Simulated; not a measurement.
# Al2P2O8, PBE: a self-consistent calculation at fixed positions

Program: an electronic-structure code (development build), plane waves with its own PAW datasets. The cell is strained, with displaced atoms. It was generated, and needn't be a real material.

## Input

Lengths are in Å, energies in eV and positions fractional. Keys for the starting density, mixing and convergence are left out.

```yaml
crystal:
  lattice:
    - [2.560455, 3.722681, -0.010726]
    - [2.566897, -3.727131, -0.00778]
    - [0.021124, 0.002323, -5.871527]
  atoms:
    - { symbol: Al, position: [0.994104, 0.007328, 0.008661] }
    - { symbol: Al, position: [0.016884, 0.019977, 0.504078] }
    - { symbol: P, position: [0.346741, 0.662311, 0.749324] }
    - { symbol: P, position: [0.658458, 0.377728, 0.269842] }
    - { symbol: O, position: [0.23644, 0.267596, 0.757293] }
    - { symbol: O, position: [0.760617, 0.734157, 0.239373] }
    - { symbol: O, position: [0.242789, 0.207326, 0.24306] }
    - { symbol: O, position: [0.740453, 0.778579, 0.780082] }
    - { symbol: O, position: [0.763705, 0.254541, 0.037572] }
    - { symbol: O, position: [0.25643, 0.771039, 0.525468] }
    - { symbol: O, position: [0.258884, 0.761949, 0.972965] }
    - { symbol: O, position: [0.750965, 0.234645, 0.468272] }
kpoints:
  mp_grid: { grid: [4, 4, 3], shift: [0.0, 0.5, 0.5] }
magnetization:
  spin_polarized: false
scf:
  occupations: { method: fermi_dirac }
  lower_state_search: "off"
hamiltonian:
  pseudopotentials: { kind: paw }
  xc: pbe
basis:
  ecutwfc: 420
```

## Result

- Free energy: -7134.4384 eV per cell, -594.5365 eV per atom (its zero depends on the PAW datasets)
- Energy extrapolated to zero smearing: -7134.4384 eV per cell
- Valence electrons: 64
- k-points at the start of the run: 24
- Spin: not polarised

Electrons near each atom are the smooth valence density's integral over a sphere (radii in Å: Al 1.40, P 1.39, O 0.95). The spheres may overlap, only waves up to 11 Å⁻¹ are summed, and the values aren't ionic charges.

| Atom | Electrons |
|---|---|
| Al 1 | 4.30 |
| Al 2 | 3.72 |
| P 3 | 8.98 |
| P 4 | 9.02 |
| O 5 | 5.89 |
| O 6 | 6.00 |
| O 7 | 5.90 |
| O 8 | 5.89 |
| O 9 | 5.93 |
| O 10 | 5.99 |
| O 11 | 5.99 |
| O 12 | 6.05 |

Long-wave Fourier components of the smooth valence density, as its integral over the cell times exp(-iG·r), in electrons:

| h k l | d, Å | Re | Im |
|---|---|---|---|
| 0 0 1 | 5.871 | 1.58 | -0.67 |
| 0 1 0 | 4.227 | 1.68 | 0.20 |
| 1 0 0 | 4.220 | 0.06 | -0.02 |
| 1 -1 0 | 3.725 | -0.32 | 0.43 |
| 0 1 1 | 3.439 | -6.98 | 1.00 |
| 1 0 1 | 3.437 | 7.33 | 0.01 |
| 0 1 -1 | 3.422 | 5.87 | 1.09 |
| 1 0 -1 | 3.417 | -6.45 | 1.41 |
| 1 -1 1 | 3.147 | -4.96 | 0.55 |
| 1 -1 -1 | 3.144 | 8.10 | 0.50 |
| 0 0 2 | 2.936 | -2.98 | 1.14 |
| 1 1 0 | 2.564 | 2.38 | -2.52 |
| 0 1 2 | 2.417 | 0.31 | 0.44 |
| 1 0 2 | 2.417 | -0.17 | -0.49 |

This state isn't known to be the ground state.
